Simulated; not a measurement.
# Yb4Mg2S8, a composed functional: a self-consistent calculation at fixed positions

Program: an electronic-structure code (development build), plane waves with its own PAW datasets. The cell matches entry 1536470 of the Crystallography Open Database, at 1.011 times its volume per atom.

## Input

Lengths are in Å, energies in eV and positions fractional. Keys for the starting density, mixing and convergence are left out.

```yaml
crystal:
  lattice:
    - [0.0, 5.49838517, 5.49838517]
    - [5.49838517, 0.0, 5.49838517]
    - [5.49838517, 5.49838517, 0.0]
  atoms:
    - { symbol: Yb, position: [0.625, 0.625, 0.625] }
    - { symbol: Yb, position: [0.125, 0.625, 0.625] }
    - { symbol: Yb, position: [0.625, 0.625, 0.125] }
    - { symbol: Yb, position: [0.625, 0.125, 0.625] }
    - { symbol: Mg, position: [0.0, 0.0, 0.0] }
    - { symbol: Mg, position: [0.25, 0.25, 0.25] }
    - { symbol: S, position: [0.377, 0.377, 0.377] }
    - { symbol: S, position: [0.381, 0.873, 0.873] }
    - { symbol: S, position: [0.377, 0.377, 0.869] }
    - { symbol: S, position: [0.873, 0.381, 0.873] }
    - { symbol: S, position: [0.869, 0.377, 0.377] }
    - { symbol: S, position: [0.873, 0.873, 0.873] }
    - { symbol: S, position: [0.377, 0.869, 0.377] }
    - { symbol: S, position: [0.873, 0.873, 0.381] }
kpoints:
  mp_grid: { grid: [3, 3, 3], shift: [0.0, 0.0, 0.0] }
magnetization:
  spin_polarized: false
scf:
  occupations: { method: gaussian, width: 0.235 }
  lower_state_search: "off"
hamiltonian:
  pseudopotentials: { kind: paw }
  xc: { exchange: { b88: 0.28, pbe: 0.72 }, correlation: lyp }
basis:
  ecutwfc: 420
```

## Result

- Free energy: -66282.7855 eV per cell, -4734.4847 eV per atom (its zero depends on the PAW datasets)
- Energy extrapolated to zero smearing: -66282.5014 eV per cell
- Valence electrons: 164
- k-points at the start of the run: 4
- Spin: not polarised

Electrons near each atom are the smooth valence density's integral over a sphere (radii in Å: Yb 1.40, Mg 1.40, S 1.32). The spheres may overlap, only waves up to 11 Å⁻¹ are summed, and the values aren't ionic charges.

| Atom | Electrons |
|---|---|
| Yb 1 | 22.02 |
| Yb 2 | 22.02 |
| Yb 3 | 22.02 |
| Yb 4 | 22.02 |
| Mg 5 | 9.11 |
| Mg 6 | 9.11 |
| S 7 | 5.42 |
| S 8 | 5.42 |
| S 9 | 5.42 |
| S 10 | 5.42 |
| S 11 | 5.42 |
| S 12 | 5.42 |
| S 13 | 5.42 |
| S 14 | 5.42 |

Long-wave Fourier components of the smooth valence density, as its integral over the cell times exp(-iG·r), in electrons:

| h k l | d, Å | Re | Im |
|---|---|---|---|
| 0 0 1 | 6.349 | -22.0 | 22.0 |
| 0 1 0 | 6.349 | -22.0 | 22.0 |
| 1 0 0 | 6.349 | -22.0 | 22.0 |
| 1 1 1 | 6.349 | -22.0 | -22.0 |
| 1 2 1 | 3.888 | 15.5 | 0.00 |
| 2 1 1 | 3.888 | 15.5 | 0.00 |
| 0 1 -1 | 3.888 | 15.5 | 0.00 |
| 1 0 -1 | 3.888 | 15.5 | 0.00 |
| 1 1 2 | 3.888 | 15.5 | 0.00 |
| 1 -1 0 | 3.888 | 15.5 | 0.00 |
| 0 1 2 | 3.316 | 31.7 | 31.7 |
| 0 2 1 | 3.316 | 31.7 | 31.7 |
| 1 0 2 | 3.316 | 31.7 | 31.7 |
| 1 1 -1 | 3.316 | 31.7 | -31.7 |

This state isn't known to be the ground state.
